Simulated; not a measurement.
# Er4Yb5, a composed functional: a self-consistent calculation at fixed positions

Program: an electronic-structure code (development build), plane waves with its own PAW datasets. The system is an isolated atom, molecule or cluster in a periodic box.

## Input

Lengths are in Å, energies in eV and positions fractional. Keys for the starting density, mixing and convergence are left out.

```yaml
crystal:
  lattice:
    - [14.435661, 0.0, 0.0]
    - [0.0, 14.435661, 0.0]
    - [0.0, 0.0, 14.435661]
  atoms:
    - { symbol: Er, position: [0.5, 0.362111022, 0.38531773] }
    - { symbol: Yb, position: [0.362111022, 0.362111022, 0.5] }
    - { symbol: Er, position: [0.5, 0.637888978, 0.38531773] }
    - { symbol: Yb, position: [0.5, 0.5, 0.5] }
    - { symbol: Yb, position: [0.362111022, 0.637888978, 0.5] }
    - { symbol: Er, position: [0.362111022, 0.5, 0.61468227] }
    - { symbol: Yb, position: [0.637888978, 0.362111022, 0.5] }
    - { symbol: Yb, position: [0.637888978, 0.637888978, 0.5] }
    - { symbol: Er, position: [0.637888978, 0.5, 0.61468227] }
kpoints:
  mp_grid: { grid: [1, 1, 1], shift: [0.0, 0.0, 0.0] }
magnetization:
  spin_polarized: false
scf:
  occupations: { method: fermi_dirac, width: 0.073 }
  lower_state_search: standard
hamiltonian:
  pseudopotentials: { kind: paw }
  xc: { exchange: r2scan, correlation: pbe }
basis:
  ecutwfc: 500
```

## Result

- Free energy: -117371.0920 eV per cell, -13041.2324 eV per atom (its zero depends on the PAW datasets)
- Energy extrapolated to zero smearing: -117370.5849 eV per cell
- Valence electrons: 208
- k-points at the start of the run: 1
- Spin: not polarised

Electrons near each atom are the smooth valence density's integral over a sphere (radii in Å: Er 1.40, Yb 1.40). The spheres may overlap, only waves up to 11 Å⁻¹ are summed, and the values aren't ionic charges.

| Atom | Electrons |
|---|---|
| Er 1 | 20.36 |
| Yb 2 | 22.34 |
| Er 3 | 20.36 |
| Yb 4 | 23.01 |
| Yb 5 | 22.34 |
| Er 6 | 20.36 |
| Yb 7 | 22.34 |
| Yb 8 | 22.34 |
| Er 9 | 20.36 |

Long-wave Fourier components of the smooth valence density, as its integral over the cell times exp(-iG·r), in electrons:

| h k l | d, Å | Re | Im |
|---|---|---|---|
| 0 0 1 | 14.436 | -182 | 0.00 |
| 0 1 0 | 14.436 | -155 | 0.00 |
| 1 0 0 | 14.436 | -155 | 0.00 |
| 0 1 1 | 10.208 | 135 | -9.69 |
| 0 1 -1 | 10.208 | 135 | 9.69 |
| 1 0 1 | 10.208 | 135 | 9.69 |
| 1 0 -1 | 10.208 | 135 | -9.69 |
| 1 1 0 | 10.208 | 116 | 0.00 |
| 1 -1 0 | 10.208 | 116 | 0.00 |
| 1 1 1 | 8.334 | -101 | 0.00 |
| 1 1 -1 | 8.334 | -101 | 0.00 |
| 1 -1 1 | 8.334 | -101 | 0.00 |
| 1 -1 -1 | 8.334 | -101 | 0.00 |
| 0 0 2 | 7.218 | 121 | 0.00 |

This state isn't known to be the ground state.
